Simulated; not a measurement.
# IRe5, a composed functional: a self-consistent calculation at fixed positions

Program: an electronic-structure code (development build), plane waves with its own PAW datasets. The cell is a known structure type with other elements put in, at an estimated volume. It was generated, and needn't be a real material.

## Input

Lengths are in Å, energies in eV and positions fractional. Keys for the starting density, mixing and convergence are left out.

```yaml
crystal:
  lattice:
    - [2.75157439, 4.765863, 0.0]
    - [-2.75157439, 4.765863, 0.0]
    - [0.0, 0.0, 4.34689697]
  atoms:
    - { symbol: I, position: [0.0, 0.0, 0.0] }
    - { symbol: Re, position: [0.5, 0.5, 0.5] }
    - { symbol: Re, position: [0.5, 0.0, 0.5] }
    - { symbol: Re, position: [0.0, 0.5, 0.5] }
    - { symbol: Re, position: [0.3333, 0.3334, 0.0] }
    - { symbol: Re, position: [0.6666, 0.6667, 0.0] }
kpoints:
  mp_grid: { grid: [4, 4, 4], shift: [0.0, 0.0, 0.0] }
magnetization:
  spin_polarized: false
scf:
  occupations: { method: cold, width: 0.0335 }
  lower_state_search: "off"
hamiltonian:
  pseudopotentials: { kind: paw }
  xc: { exchange: { pbe: 0.28, rpw86: 0.72 }, correlation: lyp }
basis:
  ecutwfc: 420
```

## Result

- Free energy: -62081.1683 eV per cell, -10346.8614 eV per atom (its zero depends on the PAW datasets)
- Energy extrapolated to zero smearing: -62081.1685 eV per cell
- Valence electrons: 92
- k-points at the start of the run: 21
- Spin: not polarised

Electrons near each atom are the smooth valence density's integral over a sphere (radii in Å: I 1.40, Re 1.40). The spheres may overlap, only waves up to 11 Å⁻¹ are summed, and the values aren't ionic charges.

| Atom | Electrons |
|---|---|
| I 1 | 15.02 |
| Re 2 | 13.77 |
| Re 3 | 13.77 |
| Re 4 | 13.77 |
| Re 5 | 13.68 |
| Re 6 | 13.68 |

Long-wave Fourier components of the smooth valence density, as its integral over the cell times exp(-iG·r), in electrons:

| h k l | d, Å | Re | Im |
|---|---|---|---|
| 0 1 0 | 4.766 | -9.76 | 0.00 |
| 1 0 0 | 4.766 | -9.76 | 0.00 |
| 1 1 0 | 4.766 | -9.76 | 0.00 |
| 0 0 1 | 4.347 | 1.74 | 0.00 |
| 0 1 1 | 3.212 | 10.7 | 0.00 |
| 0 1 -1 | 3.212 | 10.7 | 0.00 |
| 1 0 1 | 3.212 | 10.7 | 0.00 |
| 1 0 -1 | 3.212 | 10.7 | 0.00 |
| 1 1 1 | 3.212 | 10.7 | 0.00 |
| 1 1 -1 | 3.212 | 10.7 | 0.00 |
| 1 -1 0 | 2.752 | 16.9 | 0.01 |
| 1 2 0 | 2.752 | 16.9 | 0.00 |
| 2 1 0 | 2.752 | 16.9 | 0.00 |
| 0 2 0 | 2.383 | 20.4 | 0.00 |

This state isn't known to be the ground state.
